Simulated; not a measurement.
# TiF3Tl, PBE +U: a self-consistent calculation at fixed positions

Program: an electronic-structure code (development build), plane waves with its own PAW datasets. The cell is a known structure type with other elements put in, at an estimated volume. It was generated, and needn't be a real material.

## Input

Lengths are in Å, energies in eV and positions fractional. Keys for the starting density, mixing and convergence are left out.

```yaml
crystal:
  lattice:
    - [4.35384614, 0.0, 0.0]
    - [0.0, 4.35384614, 0.0]
    - [0.0, 0.0, 4.35384614]
  atoms:
    - { symbol: Ti, position: [0.0, 0.0, 0.0], spin: 1.0 }
    - { symbol: F, position: [0.5, 0.0, 0.0] }
    - { symbol: F, position: [0.0, 0.5, 0.0] }
    - { symbol: F, position: [0.0, 0.0, 0.5] }
    - { symbol: Tl, position: [0.5, 0.5, 0.5] }
kpoints:
  mp_grid: { grid: [4, 4, 4], shift: [0.0, 0.0, 0.0] }
magnetization:
  spin_polarized: true
scf:
  occupations: { method: fermi_dirac }
hamiltonian:
  pseudopotentials: { kind: paw }
  xc: pbe
  hubbard:
    sites: [{ species: Ti, l: d, u_eff: 6.7 }]
    projectors: all-electron-ortho-atomic
basis:
  ecutwfc: 420
```

## Result

- Free energy: -16370.5782 eV per cell, -3274.1156 eV per atom (its zero depends on the PAW datasets)
- Energy extrapolated to zero smearing: -16370.5782 eV per cell
- Valence electrons: 46
- k-points at the start of the run: 36 (the crystal's symmetry wasn't imposed)
- Spin: collinear
- Total spin moment of the cell: about 2.0 μB

Electrons near each atom are the smooth valence density's integral over a sphere (radii in Å: Ti 1.40, F 0.96, Tl 1.40). The spheres may overlap, only waves up to 11 Å⁻¹ are summed, and the values aren't ionic charges. The spin moments are the program's own, from other spheres that don't overlap.

| Atom | Electrons | Spin moment, μB |
|---|---|---|
| Ti 1 | 10.79 | 1.45 |
| F 2 | 6.71 | 0.01 |
| F 3 | 6.71 | 0.01 |
| F 4 | 6.71 | 0.01 |
| Tl 5 | 11.08 | 0.00 |

Eigenvalues of the Hubbard occupation matrices (spin up; spin down):

- Ti 1 3d: 0.03 0.08 0.08 0.99 0.99; 0.03 0.03 0.03 0.07 0.07

Long-wave Fourier components of the smooth valence density, as its integral over the cell times exp(-iG·r), in electrons:

| h k l | d, Å | Re | Im |
|---|---|---|---|
| 0 0 1 | 4.354 | 6.13 | 0.00 |
| 0 1 0 | 4.354 | 6.13 | 0.00 |
| 1 0 0 | 4.354 | 6.13 | 0.00 |
| 0 1 1 | 3.079 | 9.02 | 0.00 |
| 0 1 -1 | 3.079 | 8.90 | 0.00 |
| 1 0 1 | 3.079 | 8.90 | 0.00 |
| 1 0 -1 | 3.079 | 9.02 | 0.00 |
| 1 1 0 | 3.079 | 8.90 | 0.00 |
| 1 -1 0 | 3.079 | 9.02 | 0.00 |
| 1 1 1 | 2.514 | -14.1 | 0.00 |
| 1 1 -1 | 2.514 | -14.1 | 0.00 |
| 1 -1 1 | 2.514 | -14.1 | 0.00 |
| 1 -1 -1 | 2.514 | -14.0 | 0.00 |
| 0 0 2 | 2.177 | 23.1 | 0.00 |

This state isn't known to be the ground state.
